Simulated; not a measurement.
# Hf2Mg2Br2S4, BLYP: a self-consistent calculation at fixed positions

Program: an electronic-structure code (development build), plane waves with its own PAW datasets. The cell is a known structure type with other elements put in, at an estimated volume. It was generated, and needn't be a real material.

## Input

Lengths are in Å, energies in eV and positions fractional. Keys for the starting density, mixing and convergence are left out.

```yaml
crystal:
  lattice:
    - [0.0, 3.810345, 0.0]
    - [6.270446, -1.905172, 0.0]
    - [0.181406, 0.0, -9.362718]
  atoms:
    - { symbol: Hf, position: [0.28673, 0.57346, 0.31185] }
    - { symbol: Hf, position: [0.71327, 0.42654, 0.68815] }
    - { symbol: Mg, position: [0.0, 0.0, 0.0] }
    - { symbol: Mg, position: [0.0, 0.0, 0.5] }
    - { symbol: Br, position: [0.36487, 0.72974, 0.92411] }
    - { symbol: Br, position: [0.63513, 0.27026, 0.07589] }
    - { symbol: S, position: [0.35424, 0.70848, 0.54971] }
    - { symbol: S, position: [0.64576, 0.29152, 0.45029] }
    - { symbol: S, position: [0.91539, 0.83078, 0.25877] }
    - { symbol: S, position: [0.08461, 0.16922, 0.74123] }
kpoints:
  mp_grid: { grid: [5, 3, 2], shift: [0.5, 0.5, 0.5] }
magnetization:
  spin_polarized: false
scf:
  occupations: { method: fermi_dirac }
  lower_state_search: "off"
hamiltonian:
  pseudopotentials: { kind: paw }
  xc: blyp
basis:
  ecutwfc: 420
```

## Result

- Free energy: -44572.2131 eV per cell, -4457.2213 eV per atom (its zero depends on the PAW datasets)
- Energy extrapolated to zero smearing: -44572.1246 eV per cell
- Valence electrons: 110
- k-points at the start of the run: 15
- Spin: not polarised

Electrons near each atom are the smooth valence density's integral over a sphere (radii in Å: Hf 1.40, Mg 1.40, Br 1.40, S 1.32). The spheres may overlap, only waves up to 11 Å⁻¹ are summed, and the values aren't ionic charges.

| Atom | Electrons |
|---|---|
| Hf 1 | 23.92 |
| Hf 2 | 23.92 |
| Mg 3 | 8.93 |
| Mg 4 | 8.95 |
| Br 5 | 6.15 |
| Br 6 | 6.15 |
| S 7 | 5.50 |
| S 8 | 5.50 |
| S 9 | 5.51 |
| S 10 | 5.51 |

Long-wave Fourier components of the smooth valence density, as its integral over the cell times exp(-iG·r), in electrons:

| h k l | d, Å | Re | Im |
|---|---|---|---|
| 0 0 1 | 9.363 | -18.5 | 0.00 |
| 0 1 0 | 6.269 | -22.8 | 0.00 |
| 0 1 1 | 5.257 | 34.9 | 0.00 |
| 0 1 -1 | 5.163 | -3.00 | 0.00 |
| 0 0 2 | 4.681 | -9.87 | 0.00 |
| 0 1 2 | 3.786 | 19.2 | 0.00 |
| 0 1 -2 | 3.717 | 49.8 | 0.00 |
| 1 0 0 | 3.646 | 2.99 | 0.00 |
| 1 -1 0 | 3.646 | 2.99 | 0.00 |
| 1 0 1 | 3.404 | -23.7 | 0.00 |
| 1 -1 -1 | 3.404 | -23.7 | 0.00 |
| 1 0 -1 | 3.391 | 28.7 | 0.00 |
| 1 -1 1 | 3.391 | 28.7 | 0.00 |
| 0 2 0 | 3.135 | 21.5 | 0.00 |

This state isn't known to be the ground state.
